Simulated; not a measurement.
# H2, r2SCAN: a self-consistent calculation at fixed positions

Program: an electronic-structure code (development build), plane waves with its own PAW datasets. The cell is a known structure type with other elements put in, at an estimated volume. It was generated, and needn't be a real material.

## Input

Lengths are in Å, energies in eV and positions fractional. Keys for the starting density, mixing and convergence are left out.

```yaml
crystal:
  lattice:
    - [1.136269, 1.968074, 0.0]
    - [-1.136269, 1.968074, 0.0]
    - [0.0, 0.0, 3.600991]
  atoms:
    - { symbol: H, position: [0.33333, 0.33334, 0.25] }
    - { symbol: H, position: [0.66666, 0.66667, 0.75] }
kpoints:
  mp_grid: { grid: [9, 9, 5], shift: [0.0, 0.0, 0.0] }
magnetization:
  spin_polarized: false
scf:
  occupations: { method: fermi_dirac }
  lower_state_search: "off"
hamiltonian:
  pseudopotentials: { kind: paw }
  xc: r2scan
basis:
  ecutwfc: 500
```

## Result

- Free energy: -27.8265 eV per cell, -13.9133 eV per atom (its zero depends on the PAW datasets)
- Energy extrapolated to zero smearing: -27.8169 eV per cell
- Valence electrons: 2
- k-points at the start of the run: 36
- Spin: not polarised

Electrons near each atom are the smooth valence density's integral over a sphere (radii in Å: H 0.66). The spheres may overlap, only waves up to 11 Å⁻¹ are summed, and the values aren't ionic charges.

| Atom | Electrons |
|---|---|
| H 1 | 0.39 |
| H 2 | 0.39 |

Long-wave Fourier components of the smooth valence density, as its integral over the cell times exp(-iG·r), in electrons:

| h k l | d, Å | Re | Im |
|---|---|---|---|
| 0 1 0 | 1.968 | -0.28 | 0.00 |
| 1 0 0 | 1.968 | -0.28 | 0.00 |
| 1 1 0 | 1.968 | -0.28 | 0.00 |
| 0 0 2 | 1.800 | -0.44 | 0.00 |
| 0 1 1 | 1.727 | -0.35 | 0.00 |
| 0 1 -1 | 1.727 | 0.35 | 0.00 |
| 1 0 1 | 1.727 | -0.35 | 0.00 |
| 1 0 -1 | 1.727 | 0.35 | 0.00 |
| 1 1 1 | 1.727 | 0.35 | 0.00 |
| 1 1 -1 | 1.727 | -0.35 | 0.00 |
| 0 1 2 | 1.328 | 0.11 | 0.00 |
| 0 1 -2 | 1.328 | 0.11 | 0.00 |
| 1 0 2 | 1.328 | 0.11 | 0.00 |
| 1 0 -2 | 1.328 | 0.11 | 0.00 |

This state isn't known to be the ground state.
